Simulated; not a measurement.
# O8Mg2Na4Si2, PBE: a self-consistent calculation at fixed positions

Program: an electronic-structure code (development build), plane waves with its own PAW datasets. The cell matches entry 2106243 of the Crystallography Open Database, at 1.016 times its volume per atom.

## Input

Lengths are in Å, energies in eV and positions fractional. Keys for the starting density, mixing and convergence are left out.

```yaml
crystal:
  lattice:
    - [7.053056, 0.0, 0.0]
    - [0.0, 5.51375, 0.0]
    - [0.002765, 0.0, 5.288535]
  atoms:
    - { symbol: O, position: [0.71678, 0.60026, 0.43548] }
    - { symbol: O, position: [0.21678, 0.39974, 0.93548] }
    - { symbol: O, position: [0.27791, 0.71452, 0.31204] }
    - { symbol: O, position: [0.77791, 0.28548, 0.81204] }
    - { symbol: Mg, position: [0.0, 0.18612, 0.0] }
    - { symbol: Mg, position: [0.5, 0.81388, 0.5] }
    - { symbol: O, position: [0.93827, 0.21182, 0.36245] }
    - { symbol: O, position: [0.43827, 0.78818, 0.86245] }
    - { symbol: O, position: [0.55832, 0.15553, 0.42645] }
    - { symbol: O, position: [0.05832, 0.84447, 0.92645] }
    - { symbol: Na, position: [0.49469, 0.18565, 0.98922] }
    - { symbol: Na, position: [0.99469, 0.81435, 0.48922] }
    - { symbol: Na, position: [0.7499, 0.6718, 0.98468] }
    - { symbol: Na, position: [0.2499, 0.3282, 0.48468] }
    - { symbol: Si, position: [0.24768, 0.68748, 0.00561] }
    - { symbol: Si, position: [0.74768, 0.31252, 0.50561] }
kpoints:
  mp_grid: { grid: [3, 3, 4], shift: [0.5, 0.5, 0.0] }
magnetization:
  spin_polarized: false
scf:
  occupations: { method: fermi_dirac }
  lower_state_search: "off"
hamiltonian:
  pseudopotentials: { kind: paw }
  xc: pbe
basis:
  ecutwfc: 420
```

## Result

- Free energy: -15623.7617 eV per cell, -976.4851 eV per atom (its zero depends on the PAW datasets)
- Energy extrapolated to zero smearing: -15623.7617 eV per cell
- Valence electrons: 112
- k-points at the start of the run: 14
- Spin: not polarised

Electrons near each atom are the smooth valence density's integral over a sphere (radii in Å: O 0.95, Mg 1.40, Na 1.40, Si 1.40). The spheres may overlap, only waves up to 11 Å⁻¹ are summed, and the values aren't ionic charges.

| Atom | Electrons |
|---|---|
| O 1 | 5.84 |
| O 2 | 5.84 |
| O 3 | 5.86 |
| O 4 | 5.86 |
| Mg 5 | 9.89 |
| Mg 6 | 9.89 |
| O 7 | 5.84 |
| O 8 | 5.84 |
| O 9 | 5.84 |
| O 10 | 5.84 |
| Na 11 | 8.45 |
| Na 12 | 8.45 |
| Na 13 | 8.37 |
| Na 14 | 8.37 |
| Si 15 | 7.09 |
| Si 16 | 7.09 |

Long-wave Fourier components of the smooth valence density, as its integral over the cell times exp(-iG·r), in electrons:

| h k l | d, Å | Re | Im |
|---|---|---|---|
| 0 1 0 | 5.514 | 0.90 | 0.00 |
| 1 1 0 | 4.344 | 1.22 | -5.55 |
| 1 -1 0 | 4.344 | -1.22 | 5.55 |
| 1 0 1 | 4.232 | 4.09 | -2.57 |
| 1 0 -1 | 4.230 | 8.86 | 0.45 |
| 0 1 1 | 3.817 | 0.07 | -7.26 |
| 0 1 -1 | 3.817 | -0.07 | -7.26 |
| 2 0 0 | 3.526 | 8.52 | 0.57 |
| 1 1 1 | 3.357 | 3.02 | -2.59 |
| 1 -1 1 | 3.357 | 3.02 | -2.59 |
| 1 1 -1 | 3.356 | 0.66 | -1.09 |
| 1 -1 -1 | 3.356 | 0.66 | -1.09 |
| 2 1 0 | 2.971 | 31.8 | 0.79 |
| 2 -1 0 | 2.971 | 31.8 | 0.79 |

This state isn't known to be the ground state.
